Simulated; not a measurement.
# HgC2N2, r2SCAN: a self-consistent calculation at fixed positions

Program: an electronic-structure code (development build), plane waves with its own PAW datasets. The system is an isolated atom, molecule or cluster in a periodic box.

## Input

Lengths are in Å, energies in eV and positions fractional. Keys for the starting density, mixing and convergence are left out.

```yaml
crystal:
  lattice:
    - [17.208616, 0.0, 0.0]
    - [0.0, 11.698598, 0.0]
    - [0.0, 0.0, 14.137537]
  atoms:
    - { symbol: Hg, position: [0.49949882, 0.504807345, 0.506610101] }
    - { symbol: C, position: [0.394821178, 0.514219561, 0.560761998] }
    - { symbol: "N", position: [0.328637823, 0.516574357, 0.59997261] }
    - { symbol: C, position: [0.61579265, 0.488596755, 0.435253299] }
    - { symbol: "N", position: [0.671362177, 0.483425643, 0.40002739] }
kpoints:
  mp_grid: { grid: [1, 1, 1], shift: [0.0, 0.0, 0.0] }
magnetization:
  spin_polarized: false
scf:
  occupations: { method: gaussian, width: 0.0156 }
  lower_state_search: "off"
hamiltonian:
  pseudopotentials: { kind: paw }
  xc: r2scan
basis:
  ecutwfc: 500
```

## Result

- Free energy: -15095.5681 eV per cell, -3019.1136 eV per atom (its zero depends on the PAW datasets)
- Energy extrapolated to zero smearing: -15095.5681 eV per cell
- Valence electrons: 38
- k-points at the start of the run: 1
- Spin: not polarised

Electrons near each atom are the smooth valence density's integral over a sphere (radii in Å: Hg 1.40, C 1.06, N 1.02). The spheres may overlap, only waves up to 11 Å⁻¹ are summed, and the values aren't ionic charges.

| Atom | Electrons |
|---|---|
| Hg 1 | 18.66 |
| C 2 | 4.33 |
| N 3 | 4.93 |
| C 4 | 4.89 |
| N 5 | 5.45 |

Long-wave Fourier components of the smooth valence density, as its integral over the cell times exp(-iG·r), in electrons:

| h k l | d, Å | Re | Im |
|---|---|---|---|
| 1 0 0 | 17.209 | -30.1 | 0.19 |
| 0 0 1 | 14.137 | -34.5 | 0.66 |
| 0 1 0 | 11.699 | -36.6 | 0.63 |
| 1 0 1 | 10.924 | 35.2 | -0.90 |
| 1 0 -1 | 10.924 | 20.9 | 0.63 |
| 1 1 0 | 9.675 | 30.4 | -0.81 |
| 1 -1 0 | 9.675 | 27.7 | 0.43 |
| 0 1 1 | 9.013 | 32.5 | -1.25 |
| 0 1 -1 | 9.013 | 34.2 | 0.02 |
| 2 0 0 | 8.604 | 14.2 | 0.00 |
| 1 1 1 | 7.984 | -34.5 | 1.48 |
| 1 1 -1 | 7.984 | -21.7 | 0.01 |
| 1 -1 1 | 7.984 | -33.4 | 0.27 |
| 1 -1 -1 | 7.984 | -18.6 | -1.20 |

This state isn't known to be the ground state.
